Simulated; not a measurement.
# TeCo3O6, PBE +U: a self-consistent calculation at fixed positions

Program: an electronic-structure code (development build), plane waves with its own PAW datasets. The cell is a known structure type with other elements put in, at an estimated volume. It was generated, and needn't be a real material.

## Input

Lengths are in Å, energies in eV and positions fractional. Keys for the starting density, mixing and convergence are left out.

```yaml
crystal:
  lattice:
    - [2.533408, -4.387987, 0.0]
    - [-2.533408, 1.462659, 4.551376]
    - [-2.533408, -4.387987, 0.0]
  atoms:
    - { symbol: Te, position: [0.41694, 0.12551, 0.29153] }
    - { symbol: Co, position: [0.0131, 0.51975, 0.49345], spin: 3.0 }
    - { symbol: Co, position: [0.4288, 0.6432, 0.7856], spin: 3.0 }
    - { symbol: Co, position: [0.02544, 0.03806, 0.98728], spin: -3.0 }
    - { symbol: O, position: [0.5289, 0.8535, 0.0857] }
    - { symbol: O, position: [0.9392, 0.8535, 0.3854] }
    - { symbol: O, position: [0.2389, 0.8535, 0.6754] }
    - { symbol: O, position: [0.2489, 0.3359, 0.5617] }
    - { symbol: O, position: [0.8976, 0.3359, 0.1894] }
    - { symbol: O, position: [0.5253, 0.3359, 0.913] }
kpoints:
  mp_grid: { grid: [5, 4, 4], shift: [0.5, 0.5, 0.5] }
magnetization:
  spin_polarized: true
scf:
  occupations: { method: fermi_dirac }
hamiltonian:
  pseudopotentials: { kind: paw }
  xc: pbe
  hubbard:
    sites: [{ species: Co, l: d, u_eff: 6.59 }]
    projectors: all-electron-ortho-atomic
basis:
  ecutwfc: 420
```

## Result

- Free energy: -25751.5607 eV per cell, -2575.1561 eV per atom (its zero depends on the PAW datasets)
- Energy extrapolated to zero smearing: -25751.5607 eV per cell
- Valence electrons: 103
- k-points at the start of the run: 40
- Spin: collinear
- Total spin moment of the cell: about 3.0 μB

Electrons near each atom are the smooth valence density's integral over a sphere (radii in Å: Te 1.40, Co 1.39, O 0.95). The spheres may overlap, only waves up to 11 Å⁻¹ are summed, and the values aren't ionic charges. The spin moments are the program's own, from other spheres that don't overlap.

| Atom | Electrons | Spin moment, μB |
|---|---|---|
| Te 1 | 15.41 | 0.01 |
| Co 2 | 16.68 | 2.57 |
| Co 3 | 16.55 | 2.59 |
| Co 4 | 16.87 | -2.55 |
| O 5 | 5.83 | 0.03 |
| O 6 | 5.83 | 0.03 |
| O 7 | 5.83 | 0.03 |
| O 8 | 5.83 | 0.02 |
| O 9 | 5.83 | 0.02 |
| O 10 | 5.83 | 0.02 |

Long-wave Fourier components of the smooth valence density, as its integral over the cell times exp(-iG·r), in electrons:

| h k l | d, Å | Re | Im |
|---|---|---|---|
| 0 1 0 | 4.551 | 0.66 | 0.30 |
| 0 0 1 | 4.178 | -0.08 | 1.65 |
| 1 -1 0 | 4.178 | -0.08 | 1.63 |
| 1 0 1 | 4.178 | -0.08 | -1.65 |
| 0 1 1 | 3.691 | 4.69 | -17.9 |
| 1 0 0 | 3.691 | 4.69 | -17.9 |
| 1 -1 1 | 3.691 | 4.69 | 17.8 |
| 1 1 1 | 2.694 | 32.0 | 9.10 |
| 0 1 -1 | 2.694 | 32.0 | 9.10 |
| 1 -2 0 | 2.694 | 32.0 | -9.10 |
| 1 -1 -1 | 2.533 | 30.5 | -0.25 |
| 1 0 2 | 2.533 | 30.5 | -0.25 |
| 2 -1 1 | 2.533 | 30.5 | 0.26 |
| 0 2 1 | 2.318 | 3.06 | -4.70 |

This state isn't known to be the ground state.
